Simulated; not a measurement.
# In2Tb4, PBE: a self-consistent calculation at fixed positions

Program: an electronic-structure code (development build), plane waves with its own PAW datasets. The cell is a known structure type with other elements put in, at an estimated volume. It was generated, and needn't be a real material.

## Input

Lengths are in Å, energies in eV and positions fractional. Keys for the starting density, mixing and convergence are left out.

```yaml
crystal:
  lattice:
    - [5.35323746, 0.0, 0.0]
    - [-2.67661873, 4.63604154, 0.0]
    - [0.0, 0.0, 6.72047428]
  atoms:
    - { symbol: In, position: [0.3333, 0.6667, 0.25] }
    - { symbol: In, position: [0.6666, 0.3333, 0.75] }
    - { symbol: Tb, position: [0.3333, 0.6667, 0.75] }
    - { symbol: Tb, position: [0.6666, 0.3333, 0.25] }
    - { symbol: Tb, position: [0.0, 0.0, 0.0] }
    - { symbol: Tb, position: [0.0, 0.0, 0.5] }
kpoints:
  mp_grid: { grid: [4, 4, 3], shift: [0.0, 0.0, 0.5] }
magnetization:
  spin_polarized: true
scf:
  occupations: { method: cold, width: 0.036 }
hamiltonian:
  pseudopotentials: { kind: paw }
  xc: pbe
basis:
  ecutwfc: 420
```

## Result

- Free energy: -50972.7143 eV per cell, -8495.4524 eV per atom (its zero depends on the PAW datasets)
- Energy extrapolated to zero smearing: -50972.7140 eV per cell
- Valence electrons: 102
- k-points at the start of the run: 26 (the crystal's symmetry wasn't imposed)
- Spin: collinear
- Total spin moment of the cell: about 12.1 μB

Electrons near each atom are the smooth valence density's integral over a sphere (radii in Å: In 1.40, Tb 1.40). The spheres may overlap, only waves up to 11 Å⁻¹ are summed, and the values aren't ionic charges. The spin moments are the program's own, from other spheres that don't overlap.

| Atom | Electrons | Spin moment, μB |
|---|---|---|
| In 1 | 11.59 | -0.01 |
| In 2 | 11.59 | -0.01 |
| Tb 3 | 16.77 | 5.89 |
| Tb 4 | 16.77 | 5.89 |
| Tb 5 | 16.75 | 5.98 |
| Tb 6 | 16.75 | -5.89 |

Long-wave Fourier components of the smooth valence density, as its integral over the cell times exp(-iG·r), in electrons:

| h k l | d, Å | Re | Im |
|---|---|---|---|
| 0 1 0 | 4.636 | 4.74 | 0.00 |
| 1 0 0 | 4.636 | 4.72 | -0.01 |
| 1 -1 0 | 4.636 | 4.73 | -0.01 |
| 0 1 1 | 3.816 | -7.56 | 0.00 |
| 0 1 -1 | 3.816 | 7.56 | 0.00 |
| 1 0 1 | 3.816 | 7.56 | 0.00 |
| 1 0 -1 | 3.816 | -7.56 | 0.00 |
| 1 -1 1 | 3.816 | -7.54 | 0.00 |
| 1 -1 -1 | 3.816 | 7.54 | 0.00 |
| 0 0 2 | 3.360 | -16.8 | 0.00 |
| 0 1 2 | 2.721 | 38.6 | 0.00 |
| 0 1 -2 | 2.721 | 38.7 | 0.00 |
| 1 0 2 | 2.721 | 38.7 | 0.01 |
| 1 0 -2 | 2.721 | 38.7 | 0.01 |

This state isn't known to be the ground state. An open f shell has many self-consistent states, and a run often ends in a higher one.
